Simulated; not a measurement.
# Mn12Dy, a composed functional: a self-consistent calculation at fixed positions

Program: an electronic-structure code (development build), plane waves with its own PAW datasets. The cell matches entry 2310319 of the Crystallography Open Database, at 1.010 times its volume per atom.

## Input

Lengths are in Å, energies in eV and positions fractional. Keys for the starting density, mixing and convergence are left out.

```yaml
crystal:
  lattice:
    - [-4.34921631, 4.34921631, 2.38780503]
    - [4.34921631, -4.34921631, 2.38780503]
    - [4.34921631, 4.34921631, -2.38780503]
  atoms:
    - { symbol: Mn, position: [0.5, 0.281, 0.781] }
    - { symbol: Mn, position: [0.281, 0.5, 0.781] }
    - { symbol: Mn, position: [0.5, 0.719, 0.219] }
    - { symbol: Mn, position: [0.719, 0.5, 0.219] }
    - { symbol: Mn, position: [0.5, 0.5, 0.5] }
    - { symbol: Mn, position: [0.5, 0.0, 0.0] }
    - { symbol: Mn, position: [0.0, 0.0, 0.5] }
    - { symbol: Mn, position: [0.0, 0.5, 0.0] }
    - { symbol: Dy, position: [0.0, 0.0, 0.0] }
    - { symbol: Mn, position: [0.0, 0.349, 0.349] }
    - { symbol: Mn, position: [0.349, 0.0, 0.349] }
    - { symbol: Mn, position: [0.0, 0.651, 0.651] }
    - { symbol: Mn, position: [0.651, 0.0, 0.651] }
kpoints:
  mp_grid: { grid: [4, 4, 3], shift: [0.0, 0.0, 0.0] }
magnetization:
  spin_polarized: false
scf:
  occupations: { method: fermi_dirac }
  lower_state_search: "off"
hamiltonian:
  pseudopotentials: { kind: paw }
  xc: { exchange: { b88: 0.41, pbe: 0.59 }, correlation: pbe }
basis:
  ecutwfc: 420
```

## Result

- Free energy: -57431.0017 eV per cell, -4417.7694 eV per atom (its zero depends on the PAW datasets)
- Energy extrapolated to zero smearing: -57430.2909 eV per cell
- Valence electrons: 200
- k-points at the start of the run: 17
- Spin: not polarised

Electrons near each atom are the smooth valence density's integral over a sphere (radii in Å: Mn 1.40, Dy 1.40). The spheres may overlap, only waves up to 11 Å⁻¹ are summed, and the values aren't ionic charges.

| Atom | Electrons |
|---|---|
| Mn 1 | 14.70 |
| Mn 2 | 14.70 |
| Mn 3 | 14.70 |
| Mn 4 | 14.70 |
| Mn 5 | 14.93 |
| Mn 6 | 14.93 |
| Mn 7 | 14.93 |
| Mn 8 | 14.93 |
| Dy 9 | 17.95 |
| Mn 10 | 14.50 |
| Mn 11 | 14.50 |
| Mn 12 | 14.50 |
| Mn 13 | 14.50 |

Long-wave Fourier components of the smooth valence density, as its integral over the cell times exp(-iG·r), in electrons:

| h k l | d, Å | Re | Im |
|---|---|---|---|
| 1 -1 0 | 6.151 | -3.60 | 0.00 |
| 0 0 1 | 6.151 | -3.60 | 0.00 |
| 1 -1 -1 | 4.349 | -15.4 | 0.00 |
| 1 -1 1 | 4.349 | -15.4 | 0.00 |
| 0 1 0 | 4.186 | -3.66 | 0.00 |
| 0 1 -1 | 4.186 | -3.66 | 0.00 |
| 1 0 0 | 4.186 | -3.66 | 0.00 |
| 1 0 -1 | 4.186 | -3.66 | 0.00 |
| 2 -2 0 | 3.075 | 2.44 | 0.00 |
| 0 0 2 | 3.075 | 2.45 | 0.00 |
| 0 1 1 | 3.016 | 9.11 | 0.00 |
| 0 1 -2 | 3.016 | 9.11 | 0.00 |
| 1 0 1 | 3.016 | 9.11 | 0.00 |
| 1 0 -2 | 3.016 | 9.11 | 0.00 |

This state isn't known to be the ground state.
